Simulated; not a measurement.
# Eu2V2O8, a composed functional +U: a self-consistent calculation at fixed positions

Program: an electronic-structure code (development build), plane waves with its own PAW datasets. The cell is a known structure type with other elements put in, at an estimated volume. It was generated, and needn't be a real material.

## Input

Lengths are in Å, energies in eV and positions fractional. Keys for the starting density, mixing and convergence are left out.

```yaml
crystal:
  lattice:
    - [-3.7378547, 3.7378547, 3.27164099]
    - [3.7378547, -3.7378547, 3.27164099]
    - [3.7378547, 3.7378547, -3.27164099]
  atoms:
    - { symbol: Eu, position: [0.0, 0.0, 0.0] }
    - { symbol: Eu, position: [0.75, 0.25, 0.5] }
    - { symbol: V, position: [0.5, 0.5, 0.0] }
    - { symbol: V, position: [0.25, 0.75, 0.5] }
    - { symbol: O, position: [0.514, 0.332, 0.182] }
    - { symbol: O, position: [0.082, 0.4, 0.318] }
    - { symbol: O, position: [0.15, 0.332, 0.818] }
    - { symbol: O, position: [0.082, 0.764, 0.682] }
    - { symbol: O, position: [0.236, 0.918, 0.318] }
    - { symbol: O, position: [0.668, 0.486, 0.818] }
    - { symbol: O, position: [0.6, 0.918, 0.682] }
    - { symbol: O, position: [0.668, 0.85, 0.182] }
kpoints:
  mp_grid: { grid: [4, 4, 4], shift: [0.5, 0.5, 0.5] }
magnetization:
  spin_polarized: false
scf:
  occupations: { method: fermi_dirac }
hamiltonian:
  pseudopotentials: { kind: paw }
  xc:
    exchange: { pbe: { weight: 1.0, kappa: 0.663, mu: 0.2266 } }
    correlation: pbesol
  hubbard:
    projectors: all-electron-ortho-atomic
    sites:
      - { species: Eu, l: f, u_eff: 5.06 }
      - { species: V, l: d, u_eff: 6.15 }
basis:
  ecutwfc: 420
```

## Result

- Free energy: -27932.8005 eV per cell, -2327.7334 eV per atom (its zero depends on the PAW datasets)
- Energy extrapolated to zero smearing: -27932.8005 eV per cell
- Valence electrons: 108
- k-points at the start of the run: 32 (the crystal's symmetry wasn't imposed)
- Spin: not polarised

Electrons near each atom are the smooth valence density's integral over a sphere (radii in Å: Eu 1.40, V 1.40, O 0.95). The spheres may overlap, only waves up to 11 Å⁻¹ are summed, and the values aren't ionic charges.

| Atom | Electrons |
|---|---|
| Eu 1 | 14.48 |
| Eu 2 | 14.48 |
| V 3 | 14.22 |
| V 4 | 14.22 |
| O 5 | 5.69 |
| O 6 | 5.69 |
| O 7 | 5.69 |
| O 8 | 5.69 |
| O 9 | 5.69 |
| O 10 | 5.69 |
| O 11 | 5.69 |
| O 12 | 5.69 |

Eigenvalues of the Hubbard occupation matrices (for one spin):

- Eu 1 4f: 0.01 0.01 0.02 0.02 1.00 1.00 1.00
- Eu 2 4f: 0.01 0.01 0.02 0.02 1.00 1.00 1.00
- V 3 3d: 0.26 0.28 0.33 0.35 0.35
- V 4 3d: 0.26 0.28 0.33 0.35 0.35

Long-wave Fourier components of the smooth valence density, as its integral over the cell times exp(-iG·r), in electrons:

| h k l | d, Å | Re | Im |
|---|---|---|---|
| 0 1 0 | 4.924 | 0.52 | -0.52 |
| 0 1 -1 | 4.924 | 0.52 | 0.52 |
| 1 0 0 | 4.924 | 0.52 | 0.52 |
| 1 0 -1 | 4.924 | 0.52 | -0.52 |
| 1 -1 1 | 3.738 | 47.7 | 0.00 |
| 1 -1 -1 | 3.738 | 47.7 | -0.01 |
| 0 1 1 | 2.977 | -5.90 | -5.90 |
| 0 1 -2 | 2.977 | -5.90 | 5.90 |
| 1 0 1 | 2.977 | -5.90 | 5.90 |
| 1 0 -2 | 2.977 | -5.90 | -5.90 |
| 1 -2 0 | 2.977 | -5.90 | 5.90 |
| 1 -2 1 | 2.977 | -5.90 | -5.90 |
| 2 -1 0 | 2.977 | -5.90 | 5.90 |
| 2 -1 -1 | 2.977 | -5.90 | -5.90 |

This state isn't known to be the ground state.
